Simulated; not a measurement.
# Be4Te4, PBE: a self-consistent calculation at fixed positions

Program: an electronic-structure code (development build), plane waves with its own PAW datasets. The cell is strained, with displaced atoms. It was generated, and needn't be a real material.

## Input

Lengths are in Å, energies in eV and positions fractional. Keys for the starting density, mixing and convergence are left out.

```yaml
crystal:
  lattice:
    - [-2.898432, 0.032713, 2.850474]
    - [2.841576, -5.61726, 2.728194]
    - [2.873748, 5.714856, 2.891215]
  atoms:
    - { symbol: Be, position: [0.010417, 0.977012, 0.980912] }
    - { symbol: Be, position: [0.022846, 0.521949, 0.491299] }
    - { symbol: Be, position: [0.499717, 0.03001, 0.501453] }
    - { symbol: Be, position: [0.426649, 0.516817, 0.984803] }
    - { symbol: Te, position: [0.990855, 0.124262, 0.36002] }
    - { symbol: Te, position: [0.022246, 0.632776, 0.853225] }
    - { symbol: Te, position: [0.572531, 0.117209, 0.861922] }
    - { symbol: Te, position: [0.526008, 0.611574, 0.368803] }
kpoints:
  mp_grid: { grid: [5, 3, 3], shift: [0.5, 0.0, 0.0] }
magnetization:
  spin_polarized: false
scf:
  occupations: { method: gaussian, width: 0.0331 }
  lower_state_search: "off"
hamiltonian:
  pseudopotentials: { kind: paw }
  xc: pbe
basis:
  ecutwfc: 420
```

## Result

- Free energy: -28292.5311 eV per cell, -3536.5664 eV per atom (its zero depends on the PAW datasets)
- Energy extrapolated to zero smearing: -28292.5311 eV per cell
- Valence electrons: 72
- k-points at the start of the run: 23
- Spin: not polarised

Electrons near each atom are the smooth valence density's integral over a sphere (radii in Å: Be 1.31, Te 1.40). The spheres may overlap, only waves up to 11 Å⁻¹ are summed, and the values aren't ionic charges.

| Atom | Electrons |
|---|---|
| Be 1 | 2.01 |
| Be 2 | 1.97 |
| Be 3 | 1.80 |
| Be 4 | 1.78 |
| Te 5 | 14.24 |
| Te 6 | 14.39 |
| Te 7 | 14.24 |
| Te 8 | 14.25 |

Long-wave Fourier components of the smooth valence density, as its integral over the cell times exp(-iG·r), in electrons:

| h k l | d, Å | Re | Im |
|---|---|---|---|
| 0 0 1 | 6.619 | -0.97 | 1.01 |
| 0 1 0 | 6.467 | 0.25 | 0.42 |
| 0 1 -1 | 5.664 | 3.90 | -0.03 |
| 1 0 0 | 4.064 | 1.32 | 5.45 |
| 0 1 1 | 4.006 | -0.07 | 1.16 |
| 1 -1 0 | 3.478 | -2.30 | 3.69 |
| 1 0 -1 | 3.470 | 1.25 | -0.30 |
| 1 0 1 | 3.457 | 0.04 | 0.92 |
| 0 1 -2 | 3.449 | -0.05 | -0.10 |
| 1 1 0 | 3.406 | 4.87 | 4.09 |
| 0 2 -1 | 3.384 | -1.83 | 2.39 |
| 1 -1 1 | 3.328 | -1.72 | -39.4 |
| 0 0 2 | 3.309 | -4.40 | 40.5 |
| 1 1 -1 | 3.277 | 12.1 | 38.5 |

This state isn't known to be the ground state.
